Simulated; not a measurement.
# Fe2Yb2Sb2, r2SCAN: a self-consistent calculation at fixed positions

Program: an electronic-structure code (development build), plane waves with its own PAW datasets. The cell is a known structure type with other elements put in, then strained and with its atoms displaced. It was generated, and needn't be a real material.

## Input

Lengths are in Å, energies in eV and positions fractional. Keys for the starting density, mixing and convergence are left out.

```yaml
crystal:
  lattice:
    - [-0.003598, 4.132301, -0.018307]
    - [5.701332, -2.071038, 0.02832]
    - [-1.319484, 2.092218, -5.696896]
  atoms:
    - { symbol: Fe, position: [0.175345, 0.803025, 0.429832] }
    - { symbol: Fe, position: [0.818442, 0.200126, 0.585718] }
    - { symbol: Yb, position: [0.440539, 0.662716, 0.782881] }
    - { symbol: Yb, position: [0.563052, 0.338167, 0.230016] }
    - { symbol: Sb, position: [0.138491, 0.106346, 0.814425] }
    - { symbol: Sb, position: [0.856944, 0.884146, 0.184747] }
kpoints:
  mp_grid: { grid: [5, 3, 3], shift: [0.5, 0.0, 0.0] }
magnetization:
  spin_polarized: false
scf:
  occupations: { method: fermi_dirac, width: 0.1043 }
  lower_state_search: standard
hamiltonian:
  pseudopotentials: { kind: paw }
  xc: r2scan
basis:
  ecutwfc: 500
```

## Result

- Free energy: -49580.9651 eV per cell, -8263.4942 eV per atom (its zero depends on the PAW datasets)
- Energy extrapolated to zero smearing: -49580.7319 eV per cell
- Valence electrons: 110
- k-points at the start of the run: 23
- Spin: not polarised

Electrons near each atom are the smooth valence density's integral over a sphere (radii in Å: Fe 1.40, Yb 1.40, Sb 1.40). The spheres may overlap, only waves up to 11 Å⁻¹ are summed, and the values aren't ionic charges.

| Atom | Electrons |
|---|---|
| Fe 1 | 15.57 |
| Fe 2 | 15.55 |
| Yb 3 | 22.01 |
| Yb 4 | 21.99 |
| Sb 5 | 13.41 |
| Sb 6 | 13.38 |

Long-wave Fourier components of the smooth valence density, as its integral over the cell times exp(-iG·r), in electrons:

| h k l | d, Å | Re | Im |
|---|---|---|---|
| 0 0 1 | 5.683 | -8.62 | 1.00 |
| 0 1 0 | 5.548 | 6.31 | 0.55 |
| 0 1 -1 | 4.521 | 3.30 | 0.17 |
| 1 -1 1 | 3.768 | -15.2 | 1.40 |
| 1 0 0 | 3.749 | -9.61 | 0.80 |
| 1 0 1 | 3.588 | 6.98 | 0.53 |
| 0 1 1 | 3.581 | -11.1 | 1.79 |
| 1 -1 0 | 3.570 | 7.83 | -0.90 |
| 0 0 2 | 2.842 | -29.3 | 1.16 |
| 1 -1 2 | 2.836 | -20.3 | 1.18 |
| 1 0 -1 | 2.811 | -23.4 | -0.51 |
| 0 1 -2 | 2.803 | 28.6 | 3.37 |
| 1 -2 1 | 2.793 | 44.4 | -1.25 |
| 1 1 0 | 2.786 | 46.7 | -0.16 |

This state isn't known to be the ground state.
